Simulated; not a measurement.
# Cs2Br6Cd2, PBE: a self-consistent calculation at fixed positions

Program: an electronic-structure code (development build), plane waves with its own PAW datasets. The cell is strained, with displaced atoms. It was generated, and needn't be a real material.

## Input

Lengths are in Å, energies in eV and positions fractional. Keys for the starting density, mixing and convergence are left out.

```yaml
crystal:
  lattice:
    - [7.640269, -0.153832, 0.047262]
    - [-3.953357, 7.018688, -0.168339]
    - [0.040438, -0.142969, 6.626295]
  atoms:
    - { symbol: Cs, position: [0.684586, 0.349475, 0.251165] }
    - { symbol: Cs, position: [0.336389, 0.654929, 0.749697] }
    - { symbol: Br, position: [0.16469, 0.825366, 0.244102] }
    - { symbol: Br, position: [0.330219, 0.154469, 0.748411] }
    - { symbol: Br, position: [0.153785, 0.319471, 0.25933] }
    - { symbol: Br, position: [0.830437, 0.156021, 0.740242] }
    - { symbol: Br, position: [0.675909, 0.837709, 0.245111] }
    - { symbol: Br, position: [0.838121, 0.667503, 0.761118] }
    - { symbol: Cd, position: [0.996829, 0.990408, 0.991241] }
    - { symbol: Cd, position: [0.992992, 0.997456, 0.50481] }
kpoints:
  mp_grid: { grid: [3, 3, 3], shift: [0.5, 0.5, 0.5] }
magnetization:
  spin_polarized: false
scf:
  occupations: { method: fermi_dirac }
  lower_state_search: "off"
hamiltonian:
  pseudopotentials: { kind: paw }
  xc: pbe
basis:
  ecutwfc: 420
```

## Result

- Free energy: -44562.1345 eV per cell, -4456.2134 eV per atom (its zero depends on the PAW datasets)
- Energy extrapolated to zero smearing: -44562.1345 eV per cell
- Valence electrons: 100
- k-points at the start of the run: 14
- Spin: not polarised

Electrons near each atom are the smooth valence density's integral over a sphere (radii in Å: Cs 1.40, Br 1.40, Cd 1.40). The spheres may overlap, only waves up to 11 Å⁻¹ are summed, and the values aren't ionic charges.

| Atom | Electrons |
|---|---|
| Cs 1 | 6.68 |
| Cs 2 | 6.67 |
| Br 3 | 6.07 |
| Br 4 | 6.09 |
| Br 5 | 6.08 |
| Br 6 | 6.10 |
| Br 7 | 6.10 |
| Br 8 | 6.09 |
| Cd 9 | 18.62 |
| Cd 10 | 18.63 |

Long-wave Fourier components of the smooth valence density, as its integral over the cell times exp(-iG·r), in electrons:

| h k l | d, Å | Re | Im |
|---|---|---|---|
| 0 1 0 | 6.933 | 35.5 | 1.80 |
| 1 -1 0 | 6.801 | 35.6 | 0.01 |
| 0 0 1 | 6.622 | -0.04 | 1.48 |
| 1 0 0 | 6.581 | 36.7 | 1.89 |
| 0 1 -1 | 4.892 | 0.95 | 0.04 |
| 1 -1 1 | 4.818 | -0.95 | -0.12 |
| 1 0 -1 | 4.692 | -1.62 | -0.38 |
| 0 1 1 | 4.691 | -1.10 | 3.80 |
| 1 -1 -1 | 4.674 | 1.15 | -3.71 |
| 1 0 1 | 4.644 | 1.47 | 0.11 |
| 1 -2 0 | 4.024 | 31.7 | -0.94 |
| 1 1 0 | 3.888 | 31.3 | 1.47 |
| 2 -1 0 | 3.818 | 31.0 | 0.60 |
| 1 -2 1 | 3.506 | 1.72 | -0.49 |

This state isn't known to be the ground state.
